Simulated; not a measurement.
# Se8Sr4Ge2, a composed functional: a self-consistent calculation at fixed positions

Program: an electronic-structure code (development build), plane waves with its own PAW datasets. The cell is a crystal's, with a point defect. It was generated, and needn't be a real material.

## Input

Lengths are in Å, energies in eV and positions fractional. Keys for the starting density, mixing and convergence are left out.

```yaml
crystal:
  lattice:
    - [-10.208626, 0.006339, -0.000664]
    - [0.003489, -5.254656, 3.676822]
    - [-0.00301, 5.262444, 3.687901]
  atoms:
    - { symbol: Se, position: [0.437584, 0.138605, 0.572825] }
    - { symbol: Se, position: [0.55845, 0.580022, 0.138515] }
    - { symbol: Se, position: [0.063604, 0.147164, 0.579674] }
    - { symbol: Se, position: [0.941197, 0.588905, 0.138936] }
    - { symbol: Sr, position: [0.750073, 0.362099, 0.74459] }
    - { symbol: Sr, position: [0.249433, 0.748281, 0.371964] }
    - { symbol: Se, position: [0.751936, 0.835471, 0.696832] }
    - { symbol: Sr, position: [0.251334, 0.700682, 0.839118] }
    - { symbol: Ge, position: [0.747899, 0.762004, 0.321074] }
    - { symbol: Ge, position: [0.247669, 0.309015, 0.765847] }
    - { symbol: Se, position: [0.753164, 0.11192, 0.271385] }
    - { symbol: Se, position: [0.252123, 0.265321, 0.112977] }
    - { symbol: Sr, position: [0.999063, 0.995821, 0.999237] }
    - { symbol: Se, position: [0.50598, 0.995494, 0.997598] }
kpoints:
  mp_grid: { grid: [2, 3, 3], shift: [0.0, 0.5, 0.5] }
magnetization:
  spin_polarized: false
scf:
  occupations: { method: fermi_dirac, width: 0.0351 }
  lower_state_search: "off"
hamiltonian:
  pseudopotentials: { kind: paw }
  xc: { exchange: r2scan, correlation: pbesol }
basis:
  ecutwfc: 500
```

## Result

- Free energy: -66745.9887 eV per cell, -4767.5706 eV per atom (its zero depends on the PAW datasets)
- Energy extrapolated to zero smearing: -66745.9750 eV per cell
- Valence electrons: 196
- k-points at the start of the run: 10
- Spin: not polarised

Electrons near each atom are the smooth valence density's integral over a sphere (radii in Å: Se 1.40, Sr 1.40, Ge 1.40). The spheres may overlap, only waves up to 11 Å⁻¹ are summed, and the values aren't ionic charges.

| Atom | Electrons |
|---|---|
| Se 1 | 15.01 |
| Se 2 | 15.01 |
| Se 3 | 15.16 |
| Se 4 | 15.12 |
| Sr 5 | 7.99 |
| Sr 6 | 8.05 |
| Se 7 | 15.14 |
| Sr 8 | 8.31 |
| Ge 9 | 13.16 |
| Ge 10 | 13.50 |
| Se 11 | 15.16 |
| Se 12 | 15.16 |
| Sr 13 | 8.05 |
| Se 14 | 14.70 |

Long-wave Fourier components of the smooth valence density, as the integral over the cell of the density times exp(-iG·r), in electrons:

| h k l | d, Å | Re | Im |
|---|---|---|---|
| 1 0 0 | 10.209 | -6.20 | 6.27 |
| 0 0 1 | 6.039 | 13.8 | -8.69 |
| 0 1 0 | 6.027 | 21.3 | -8.92 |
| 0 1 -1 | 5.258 | -34.9 | -3.65 |
| 1 0 1 | 5.199 | 14.1 | -5.52 |
| 1 0 -1 | 5.196 | -27.3 | -6.44 |
| 1 -1 0 | 5.192 | 27.5 | 7.44 |
| 1 1 0 | 5.188 | -40.7 | 6.91 |
| 2 0 0 | 5.104 | -25.8 | -0.22 |
| 1 -1 1 | 4.677 | -5.52 | 4.15 |
| 1 1 -1 | 4.672 | -8.25 | 6.09 |
| 2 0 1 | 3.899 | 16.5 | -5.77 |
| 2 0 -1 | 3.897 | 14.9 | 4.46 |
| 2 -1 0 | 3.897 | 8.16 | 1.92 |

This state isn't known to be the ground state.
